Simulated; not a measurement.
# BrBi2O4F, r2SCAN: a self-consistent calculation at fixed positions

Program: an electronic-structure code (development build), plane waves with its own PAW datasets. The cell is a known structure type with other elements put in, at an estimated volume. It was generated, and needn't be a real material.

## Input

Lengths are in Å, energies in eV and positions fractional. Keys for the starting density, mixing and convergence are left out.

```yaml
crystal:
  lattice:
    - [3.750289, 0.0, 0.0]
    - [0.0, 3.750289, 0.0]
    - [0.0, 0.0, 8.676187]
  atoms:
    - { symbol: Br, position: [0.0, 0.0, 0.5] }
    - { symbol: Bi, position: [0.5, 0.5, 0.7197] }
    - { symbol: Bi, position: [0.5, 0.5, 0.2803] }
    - { symbol: O, position: [0.5, 0.0, 0.849] }
    - { symbol: O, position: [0.0, 0.5, 0.849] }
    - { symbol: O, position: [0.5, 0.0, 0.151] }
    - { symbol: O, position: [0.0, 0.5, 0.151] }
    - { symbol: F, position: [0.0, 0.0, 0.0] }
kpoints:
  mp_grid: { grid: [5, 5, 2], shift: [0.5, 0.5, 0.0] }
magnetization:
  spin_polarized: false
scf:
  occupations: { method: fermi_dirac }
  lower_state_search: "off"
hamiltonian:
  pseudopotentials: { kind: paw }
  xc: r2scan
basis:
  ecutwfc: 500
```

## Result

- Free energy: -30685.9477 eV per cell, -3835.7435 eV per atom (its zero depends on the PAW datasets)
- Energy extrapolated to zero smearing: -30685.7897 eV per cell
- Valence electrons: 68
- k-points at the start of the run: 12
- Spin: not polarised

Electrons near each atom are the smooth valence density's integral over a sphere (radii in Å: Br 1.40, Bi 1.40, O 0.95, F 0.96). The spheres may overlap, only waves up to 11 Å⁻¹ are summed, and the values aren't ionic charges.

| Atom | Electrons |
|---|---|
| Br 1 | 6.16 |
| Bi 2 | 12.82 |
| Bi 3 | 12.82 |
| O 4 | 5.47 |
| O 5 | 5.47 |
| O 6 | 5.47 |
| O 7 | 5.47 |
| F 8 | 6.39 |

Long-wave Fourier components of the smooth valence density, as its integral over the cell times exp(-iG·r), in electrons:

| h k l | d, Å | Re | Im |
|---|---|---|---|
| 0 0 1 | 8.676 | 9.01 | 0.00 |
| 0 0 2 | 4.338 | -15.3 | 0.00 |
| 0 1 0 | 3.750 | -9.08 | 0.00 |
| 1 0 0 | 3.750 | -9.08 | 0.00 |
| 0 1 1 | 3.442 | 5.64 | 0.00 |
| 0 1 -1 | 3.442 | 5.64 | 0.00 |
| 1 0 1 | 3.442 | 5.64 | 0.00 |
| 1 0 -1 | 3.442 | 5.64 | 0.00 |
| 0 0 3 | 2.892 | -5.48 | 0.00 |
| 0 1 2 | 2.837 | 21.4 | 0.00 |
| 0 1 -2 | 2.837 | 21.4 | 0.00 |
| 1 0 2 | 2.837 | 21.4 | 0.00 |
| 1 0 -2 | 2.837 | 21.4 | 0.00 |
| 1 1 0 | 2.652 | 4.72 | 0.00 |

This state isn't known to be the ground state.
